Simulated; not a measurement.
# Yb4Sn2, PBEsol: a self-consistent calculation at fixed positions

Program: an electronic-structure code (development build), plane waves with its own PAW datasets. The cell matches entry 1527908 of the Crystallography Open Database, at 1.003 times its volume per atom.

## Input

Lengths are in Å, energies in eV and positions fractional. Keys for the starting density, mixing and convergence are left out.

```yaml
crystal:
  lattice:
    - [5.37587231, 0.0, 0.0]
    - [-2.68793615, 4.65563954, 0.0]
    - [0.0, 0.0, 7.0694072]
  atoms:
    - { symbol: Yb, position: [0.0, 0.0, 0.0] }
    - { symbol: Yb, position: [0.0, 0.0, 0.5] }
    - { symbol: Yb, position: [0.3333, 0.6667, 0.75] }
    - { symbol: Yb, position: [0.6666, 0.3333, 0.25] }
    - { symbol: Sn, position: [0.3333, 0.6667, 0.25] }
    - { symbol: Sn, position: [0.6666, 0.3333, 0.75] }
kpoints:
  mp_grid: { grid: [4, 4, 3], shift: [0.0, 0.0, 0.5] }
magnetization:
  spin_polarized: false
scf:
  occupations: { method: fermi_dirac, width: 0.056 }
  lower_state_search: "off"
hamiltonian:
  pseudopotentials: { kind: paw }
  xc: pbesol
basis:
  ecutwfc: 420
```

## Result

- Free energy: -66609.3890 eV per cell, -11101.5648 eV per atom (its zero depends on the PAW datasets)
- Energy extrapolated to zero smearing: -66609.3462 eV per cell
- Valence electrons: 124
- k-points at the start of the run: 14
- Spin: not polarised

Electrons near each atom are the smooth valence density's integral over a sphere (radii in Å: Yb 1.40, Sn 1.40). The spheres may overlap, only waves up to 11 Å⁻¹ are summed, and the values aren't ionic charges.

| Atom | Electrons |
|---|---|
| Yb 1 | 22.00 |
| Yb 2 | 22.00 |
| Yb 3 | 22.06 |
| Yb 4 | 22.06 |
| Sn 5 | 12.31 |
| Sn 6 | 12.31 |

Long-wave Fourier components of the smooth valence density, as its integral over the cell times exp(-iG·r), in electrons:

| h k l | d, Å | Re | Im |
|---|---|---|---|
| 1 0 0 | 4.656 | 8.98 | -0.01 |
| 1 -1 0 | 4.656 | 8.98 | -0.01 |
| 0 1 0 | 4.656 | 9.00 | 0.00 |
| 1 0 1 | 3.888 | 15.1 | 0.00 |
| 1 0 -1 | 3.888 | -15.1 | 0.00 |
| 1 -1 1 | 3.888 | -15.1 | 0.00 |
| 1 -1 -1 | 3.888 | 15.1 | 0.00 |
| 0 1 1 | 3.888 | -15.1 | 0.00 |
| 0 1 -1 | 3.888 | 15.1 | 0.00 |
| 0 0 2 | 3.535 | -18.8 | 0.00 |
| 1 0 2 | 2.815 | 55.1 | 0.01 |
| 1 0 -2 | 2.815 | 55.1 | 0.01 |
| 1 -1 2 | 2.815 | 55.1 | 0.01 |
| 1 -1 -2 | 2.815 | 55.1 | 0.01 |

This state isn't known to be the ground state.
